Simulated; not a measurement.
# ErS2Tl, r2SCAN: a self-consistent calculation at fixed positions

Program: an electronic-structure code (development build), plane waves with its own PAW datasets. The cell is strained, with displaced atoms. It was generated, and needn't be a real material.

## Input

Lengths are in Å, energies in eV and positions fractional. Keys for the starting density, mixing and convergence are left out.

```yaml
crystal:
  lattice:
    - [2.00615, 3.44812, 0.00633]
    - [-1.986338, 3.436681, 0.017837]
    - [-2.014706, 1.168134, 7.492911]
  atoms:
    - { symbol: Er, position: [0.012562, 0.973635, 0.006833] }
    - { symbol: S, position: [0.250502, 0.474645, 0.790846] }
    - { symbol: S, position: [0.675779, 0.595526, 0.220835] }
    - { symbol: Tl, position: [0.459422, 0.022651, 0.467518] }
kpoints:
  mp_grid: { grid: [5, 6, 3], shift: [0.0, 0.5, 0.5] }
magnetization:
  spin_polarized: false
scf:
  occupations: { method: fermi_dirac }
  lower_state_search: standard
hamiltonian:
  pseudopotentials: { kind: paw }
  xc: r2scan
basis:
  ecutwfc: 500
```

## Result

- Free energy: -25372.6470 eV per cell, -6343.1618 eV per atom (its zero depends on the PAW datasets)
- Energy extrapolated to zero smearing: -25372.4586 eV per cell
- Valence electrons: 47
- k-points at the start of the run: 45
- Spin: not polarised

Electrons near each atom are the smooth valence density's integral over a sphere (radii in Å: Er 1.40, S 1.32, Tl 1.40). The spheres may overlap, only waves up to 11 Å⁻¹ are summed, and the values aren't ionic charges.

| Atom | Electrons |
|---|---|
| Er 1 | 19.88 |
| S 2 | 5.29 |
| S 3 | 5.40 |
| Tl 4 | 11.19 |

Long-wave Fourier components of the smooth valence density, as its integral over the cell times exp(-iG·r), in electrons:

| h k l | d, Å | Re | Im |
|---|---|---|---|
| 0 0 1 | 7.483 | 11.2 | -3.20 |
| 0 0 2 | 3.741 | 17.5 | 2.41 |
| 1 0 0 | 3.421 | 6.43 | -3.58 |
| 0 1 1 | 3.410 | 8.66 | 1.22 |
| 1 1 0 | 3.399 | 6.77 | 0.46 |
| 1 0 -1 | 3.310 | 17.0 | -1.83 |
| 1 1 1 | 3.297 | 16.4 | 3.19 |
| 0 1 0 | 3.286 | 17.0 | 2.71 |
| 0 1 2 | 2.947 | 25.8 | 1.36 |
| 1 0 1 | 2.945 | 24.8 | 2.16 |
| 1 1 -1 | 2.925 | 25.6 | 1.48 |
| 1 0 -2 | 2.744 | 6.52 | 0.70 |
| 1 1 2 | 2.741 | 6.83 | -2.98 |
| 0 1 -1 | 2.722 | 4.93 | 5.42 |

This state isn't known to be the ground state.
